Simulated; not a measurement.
# Hg2H2O8, r2SCAN: a self-consistent calculation at fixed positions

Program: an electronic-structure code (development build), plane waves with its own PAW datasets. The cell is a known structure type with other elements put in, then strained and with its atoms displaced. It was generated, and needn't be a real material.

## Input

Lengths are in Å, energies in eV and positions fractional. Keys for the starting density, mixing and convergence are left out.

```yaml
crystal:
  lattice:
    - [-0.02904, 5.722442, 0.043038]
    - [5.670256, -2.888657, -0.145913]
    - [2.119611, -0.043661, -4.716511]
  atoms:
    - { symbol: Hg, position: [0.494056, 0.472901, 0.073705] }
    - { symbol: Hg, position: [0.943346, 0.47255, 0.513303] }
    - { symbol: H, position: [0.171648, 0.005342, 0.705043] }
    - { symbol: H, position: [0.81176, 0.995385, 0.231581] }
    - { symbol: O, position: [0.162463, 0.189834, 0.990462] }
    - { symbol: O, position: [0.949581, 0.769086, 0.520492] }
    - { symbol: O, position: [0.807561, 0.792578, 0.997496] }
    - { symbol: O, position: [0.024991, 0.235961, 0.45167] }
    - { symbol: O, position: [0.473684, 0.236497, 0.51834] }
    - { symbol: O, position: [0.255219, 0.774685, 0.968383] }
    - { symbol: O, position: [0.523004, 0.731358, 0.519774] }
    - { symbol: O, position: [0.745995, 0.227682, 0.008223] }
kpoints:
  mp_grid: { grid: [4, 4, 4], shift: [0.5, 0.5, 0.5] }
magnetization:
  spin_polarized: false
scf:
  occupations: { method: methfessel_paxton, width: 0.2215 }
  lower_state_search: "off"
hamiltonian:
  pseudopotentials: { kind: paw }
  xc: r2scan
basis:
  ecutwfc: 500
```

## Result

- Free energy: -32197.9813 eV per cell, -2683.1651 eV per atom (its zero depends on the PAW datasets)
- Energy extrapolated to zero smearing: -32197.9794 eV per cell
- Valence electrons: 90
- k-points at the start of the run: 32
- Spin: not polarised

Electrons near each atom are the smooth valence density's integral over a sphere (radii in Å: Hg 1.40, H 0.66, O 0.95). The spheres may overlap, only waves up to 11 Å⁻¹ are summed, and the values aren't ionic charges.

| Atom | Electrons |
|---|---|
| Hg 1 | 18.66 |
| Hg 2 | 18.86 |
| H 3 | 0.32 |
| H 4 | 0.32 |
| O 5 | 5.29 |
| O 6 | 5.41 |
| O 7 | 5.42 |
| O 8 | 5.44 |
| O 9 | 5.34 |
| O 10 | 5.17 |
| O 11 | 5.18 |
| O 12 | 5.25 |

Long-wave Fourier components of the smooth valence density, as its integral over the cell times exp(-iG·r), in electrons:

| h k l | d, Å | Re | Im |
|---|---|---|---|
| 0 1 0 | 5.108 | -25.0 | -5.52 |
| 1 -1 0 | 4.998 | 6.08 | -4.54 |
| 1 0 0 | 4.986 | 3.71 | 6.28 |
| 0 0 1 | 4.668 | -1.50 | -4.29 |
| 0 1 1 | 4.556 | 1.13 | 6.11 |
| 1 -1 -1 | 3.869 | 19.9 | 9.31 |
| 1 0 1 | 3.802 | -20.8 | 0.33 |
| 1 0 -1 | 3.115 | -20.3 | -9.79 |
| 1 -1 1 | 3.086 | 21.2 | -5.47 |
| 1 -2 -1 | 3.054 | -26.5 | -2.36 |
| 1 1 1 | 3.015 | 27.0 | 1.59 |
| 1 -2 0 | 2.930 | 0.78 | 1.29 |
| 1 1 0 | 2.922 | 1.69 | -4.65 |
| 0 1 -1 | 2.884 | 7.64 | -4.06 |

This state isn't known to be the ground state.
